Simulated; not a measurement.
# Rb4I2P2Tl, a composed functional: a self-consistent calculation at fixed positions

Program: an electronic-structure code (development build), plane waves with its own PAW datasets. The cell is a crystal's, with a point defect. It was generated, and needn't be a real material.

## Input

Lengths are in Å, energies in eV and positions fractional. Keys for the starting density, mixing and convergence are left out.

```yaml
crystal:
  lattice:
    - [7.600769, 4.566721, -0.080157]
    - [-2.43678, 4.399042, -0.06571]
    - [-2.497581, 1.301029, 8.308902]
  atoms:
    - { symbol: Rb, position: [0.123473, 0.677169, 0.690153] }
    - { symbol: Rb, position: [0.626633, 0.164344, 0.65944] }
    - { symbol: Rb, position: [0.386552, 0.809518, 0.305929] }
    - { symbol: Rb, position: [0.882879, 0.306201, 0.296065] }
    - { symbol: I, position: [0.00111, 0.013505, 0.020639] }
    - { symbol: I, position: [0.468509, 0.517804, 0.994353] }
    - { symbol: P, position: [0.254396, 0.284643, 0.489076] }
    - { symbol: P, position: [0.726099, 0.748267, 0.50748] }
    - { symbol: Tl, position: [0.287581, 0.009413, 0.951006] }
kpoints:
  mp_grid: { grid: [2, 4, 2], shift: [0.5, 0.0, 0.5] }
magnetization:
  spin_polarized: false
scf:
  occupations: { method: fermi_dirac }
  lower_state_search: "off"
hamiltonian:
  pseudopotentials: { kind: paw }
  xc:
    exchange: { pbe: { weight: 1.0, kappa: 0.89, mu: 0.15 } }
    correlation: pbe
basis:
  ecutwfc: 420
```

## Result

- Free energy: -40619.0721 eV per cell, -4513.2302 eV per atom (its zero depends on the PAW datasets)
- Energy extrapolated to zero smearing: -40618.8316 eV per cell
- Valence electrons: 93
- k-points at the start of the run: 8
- Spin: not polarised

Electrons near each atom are the smooth valence density's integral over a sphere (radii in Å: Rb 1.40, I 1.40, P 1.39, Tl 1.40). The spheres may overlap, only waves up to 11 Å⁻¹ are summed, and the values aren't ionic charges.

| Atom | Electrons |
|---|---|
| Rb 1 | 7.47 |
| Rb 2 | 7.49 |
| Rb 3 | 7.51 |
| Rb 4 | 7.46 |
| I 5 | 15.17 |
| I 6 | 15.15 |
| P 7 | 4.08 |
| P 8 | 4.12 |
| Tl 9 | 11.40 |

Long-wave Fourier components of the smooth valence density, as its integral over the cell times exp(-iG·r), in electrons:

| h k l | d, Å | Re | Im |
|---|---|---|---|
| 1 0 0 | 8.698 | -3.30 | -14.6 |
| 0 0 1 | 8.325 | 21.3 | 1.02 |
| 1 0 -1 | 6.689 | -3.80 | -11.3 |
| 1 0 1 | 5.510 | 2.94 | -15.9 |
| 0 1 0 | 4.845 | 9.68 | 0.05 |
| 0 1 1 | 4.776 | 7.93 | 1.05 |
| 1 1 0 | 4.393 | 24.5 | -8.53 |
| 2 0 0 | 4.349 | 11.9 | 8.25 |
| 1 -1 -1 | 4.234 | 14.7 | -3.15 |
| 2 0 -1 | 4.199 | 2.66 | 16.1 |
| 0 0 2 | 4.163 | 22.6 | 0.69 |
| 1 1 1 | 4.140 | 8.52 | -13.1 |
| 1 -1 0 | 4.089 | 8.04 | -0.96 |
| 1 0 -2 | 4.071 | -11.0 | -3.90 |

This state isn't known to be the ground state.
